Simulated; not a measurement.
# InO4H4, r2SCAN: a self-consistent calculation at fixed positions

Program: an electronic-structure code (development build), plane waves with its own PAW datasets. The system is an isolated atom, molecule or cluster in a periodic box.

## Input

Lengths are in Å, energies in eV and positions fractional. Keys for the starting density, mixing and convergence are left out.

```yaml
crystal:
  lattice:
    - [10.848537, 0.0, 0.0]
    - [0.0, 11.483963, 0.0]
    - [0.0, 0.0, 12.098883]
  atoms:
    - { symbol: In, position: [0.455713032, 0.545124384, 0.503311712] }
    - { symbol: O, position: [0.56758189, 0.676158745, 0.522676407] }
    - { symbol: H, position: [0.657190545, 0.670962244, 0.508045257] }
    - { symbol: O, position: [0.453727633, 0.525504914, 0.66256833] }
    - { symbol: H, position: [0.520902098, 0.481159549, 0.692617808] }
    - { symbol: O, position: [0.342809455, 0.403107004, 0.479981112] }
    - { symbol: H, position: [0.393924, 0.323841255, 0.484703011] }
    - { symbol: O, position: [0.459094328, 0.552377378, 0.340186221] }
    - { symbol: H, position: [0.536376177, 0.519522393, 0.307382192] }
kpoints:
  mp_grid: { grid: [1, 1, 1], shift: [0.0, 0.0, 0.0] }
magnetization:
  spin_polarized: false
scf:
  occupations: { method: gaussian, width: 0.0795 }
  lower_state_search: "off"
hamiltonian:
  pseudopotentials: { kind: paw }
  xc: r2scan
total_charge: 1
basis:
  ecutwfc: 500
```

## Result

- Free energy: -7936.5148 eV per cell, -881.8350 eV per atom (its zero depends on the PAW datasets)
- Energy extrapolated to zero smearing: -7936.4701 eV per cell
- Valence electrons: 40
- k-points at the start of the run: 1
- Spin: not polarised

Electrons near each atom are the smooth valence density's integral over a sphere (radii in Å: In 1.40, O 0.95, H 0.66). The spheres may overlap, only waves up to 11 Å⁻¹ are summed, and the values aren't ionic charges.

| Atom | Electrons |
|---|---|
| In 1 | 11.96 |
| O 2 | 5.73 |
| H 3 | 0.97 |
| O 4 | 5.76 |
| H 5 | 1.05 |
| O 6 | 5.59 |
| H 7 | 0.81 |
| O 8 | 5.69 |
| H 9 | 0.95 |

Long-wave Fourier components of the smooth valence density, as its integral over the cell times exp(-iG·r), in electrons:

| h k l | d, Å | Re | Im |
|---|---|---|---|
| 0 0 1 | 12.099 | -32.1 | 0.39 |
| 0 1 0 | 11.484 | -32.8 | 8.18 |
| 1 0 0 | 10.848 | -34.2 | -8.66 |
| 0 1 1 | 8.329 | 25.2 | -6.80 |
| 0 1 -1 | 8.329 | 25.9 | -6.30 |
| 1 0 1 | 8.077 | 26.2 | 6.41 |
| 1 0 -1 | 8.077 | 27.6 | 7.57 |
| 1 1 0 | 7.886 | 23.9 | 0.06 |
| 1 -1 0 | 7.886 | 32.6 | 17.4 |
| 1 1 1 | 6.607 | -16.5 | 0.30 |
| 1 1 -1 | 6.607 | -17.5 | -0.35 |
| 1 -1 1 | 6.607 | -25.9 | -13.8 |
| 1 -1 -1 | 6.607 | -26.4 | -14.8 |
| 0 0 2 | 6.049 | 16.8 | -0.50 |

This state isn't known to be the ground state.
